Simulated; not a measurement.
# P4C2Si2, PBE with spin-orbit coupling: a self-consistent calculation at fixed positions

Program: an electronic-structure code (development build), plane waves with its own PAW datasets. The cell is a known structure type with other elements put in, at an estimated volume, with no exact symmetry. It was generated, and needn't be a real material.

## Input

Lengths are in Å, energies in eV and positions fractional. Keys for the starting density, mixing and convergence are left out.

```yaml
crystal:
  lattice:
    - [0.0685459, 5.64907797, -0.05058652]
    - [5.63255096, 0.0685459, -0.00821798]
    - [2.85779834, 2.90344335, -5.03386527]
  atoms:
    - { symbol: P, position: [0.436894, 0.42036, 0.659666] }
    - { symbol: P, position: [0.642026, 0.083402, 0.243165] }
    - { symbol: P, position: [0.870264, 0.907794, 0.737044] }
    - { symbol: P, position: [0.178981, 0.598555, 0.25689] }
    - { symbol: C, position: [0.535416, 0.526689, 0.963646] }
    - { symbol: C, position: [0.264937, 0.749948, 0.488563] }
    - { symbol: Si, position: [0.989388, 0.991836, 0.99098] }
    - { symbol: Si, position: [0.788177, 0.234762, 0.509304] }
kpoints:
  mp_grid: { grid: [4, 4, 4], shift: [0.5, 0.5, 0.0] }
magnetization:
  noncollinear: true
  spin_orbit: true
scf:
  occupations: { method: gaussian, width: 0.0104 }
hamiltonian:
  pseudopotentials: { kind: paw_fr }
  xc: pbe
basis:
  ecutwfc: 420
```

## Result

- Free energy: -4786.0188 eV per cell, -598.2524 eV per atom (its zero depends on the PAW datasets)
- Energy extrapolated to zero smearing: -4786.0185 eV per cell
- Valence electrons: 36
- k-points at the start of the run: 32
- Spin: spinor wavefunctions, with every site's spin moment under 0.01 μB

Electrons near each atom are the smooth valence density's integral over a sphere (radii in Å: P 1.39, C 1.06, Si 1.40). The spheres may overlap, only waves up to 11 Å⁻¹ are summed, and the values aren't ionic charges.

| Atom | Electrons |
|---|---|
| P 1 | 4.34 |
| P 2 | 4.42 |
| P 3 | 4.76 |
| P 4 | 4.30 |
| C 5 | 3.16 |
| C 6 | 3.28 |
| Si 7 | 3.38 |
| Si 8 | 3.75 |

Long-wave Fourier components of the smooth valence density, as its integral over the cell times exp(-iG·r), in electrons:

| h k l | d, Å | Re | Im |
|---|---|---|---|
| 0 0 1 | 5.004 | -2.19 | 0.30 |
| 1 0 1 | 4.956 | -1.95 | 2.28 |
| 0 1 1 | 4.913 | 0.71 | -0.06 |
| 0 1 0 | 4.902 | -0.43 | 1.89 |
| 1 0 0 | 4.881 | -1.90 | 0.83 |
| 1 1 1 | 4.037 | -0.17 | 0.87 |
| 1 -1 0 | 3.940 | 0.56 | 3.36 |
| 1 1 2 | 3.164 | 7.81 | -7.19 |
| 1 1 0 | 3.120 | 8.35 | 5.98 |
| 1 -1 1 | 3.112 | 6.80 | 6.72 |
| 1 -1 -1 | 3.080 | 4.22 | -7.84 |
| 1 0 2 | 2.895 | -1.01 | -1.07 |
| 0 1 2 | 2.873 | -2.94 | 0.78 |
| 0 1 -1 | 2.867 | -0.57 | -0.27 |

This state isn't known to be the ground state.
